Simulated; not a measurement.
# ZnNiCu2, PBE: a self-consistent calculation at fixed positions

Program: an electronic-structure code (development build), plane waves with its own PAW datasets. The cell is strained, with displaced atoms. It was generated, and needn't be a real material.

## Input

Lengths are in Å, energies in eV and positions fractional. Keys for the starting density, mixing and convergence are left out.

```yaml
crystal:
  lattice:
    - [3.575308, -0.013755, 0.060407]
    - [-0.013755, 3.442803, -0.01693]
    - [0.060407, -0.01693, 3.67522]
  atoms:
    - { symbol: Zn, position: [0.506164, 0.497847, 0.035609] }
    - { symbol: Ni, position: [0.949422, 0.003449, 0.979285], spin: 2, spin_axis: [1.0, 0.0, 0.0] }
    - { symbol: Cu, position: [0.976843, 0.485736, 0.49911], spin: 1, spin_axis: [1.0, 0.0, 0.0] }
    - { symbol: Cu, position: [0.539917, 0.989279, 0.442098], spin: 1, spin_axis: [1.0, 0.0, 0.0] }
kpoints:
  mp_grid: { grid: [5, 5, 5], shift: [0.5, 0.5, 0.0] }
magnetization:
  noncollinear: true
  spin_orbit: false
  spin_spiral: { q: [0.323, -0.375, 0.147] }
scf:
  occupations: { method: fermi_dirac }
hamiltonian:
  pseudopotentials: { kind: paw }
  xc: pbe
basis:
  ecutwfc: 420
```

## Result

- Free energy: -22408.6265 eV per cell, -5602.1566 eV per atom (its zero depends on the PAW datasets)
- Energy extrapolated to zero smearing: -22408.6088 eV per cell
- Valence electrons: 68
- k-points at the start of the run: 63
- Spin: spinor wavefunctions, with every site's spin moment under 0.01 μB

Electrons near each atom are the smooth valence density's integral over a sphere (radii in Å: Zn 1.40, Ni 1.38, Cu 1.40). The spheres may overlap, only waves up to 11 Å⁻¹ are summed, and the values aren't ionic charges.

| Atom | Electrons |
|---|---|
| Zn 1 | 11.90 |
| Ni 2 | 18.03 |
| Cu 3 | 19.02 |
| Cu 4 | 19.13 |

Long-wave Fourier components of the smooth valence density, as the integral over the cell of the density times exp(-iG·r), in electrons:

| h k l | d, Å | Re | Im |
|---|---|---|---|
| 0 0 1 | 3.674 | -6.70 | -5.87 |
| 1 0 0 | 3.574 | 5.09 | 11.1 |
| 0 1 0 | 3.443 | 5.48 | -0.78 |
| 1 0 1 | 2.605 | 3.96 | 7.00 |
| 0 1 -1 | 2.524 | 5.41 | 1.36 |
| 1 0 -1 | 2.520 | 2.38 | -8.61 |
| 0 1 1 | 2.500 | 6.03 | -1.38 |
| 1 -1 0 | 2.489 | -6.65 | 7.11 |
| 1 1 0 | 2.470 | -6.55 | 2.72 |
| 1 -1 1 | 2.090 | 39.4 | 4.38 |
| 1 1 1 | 2.065 | 38.8 | 7.70 |
| 1 1 -1 | 2.034 | 37.7 | -0.33 |
| 1 -1 -1 | 2.032 | 37.0 | -3.35 |
| 0 0 2 | 1.837 | 33.1 | 7.09 |

This state isn't known to be the ground state.
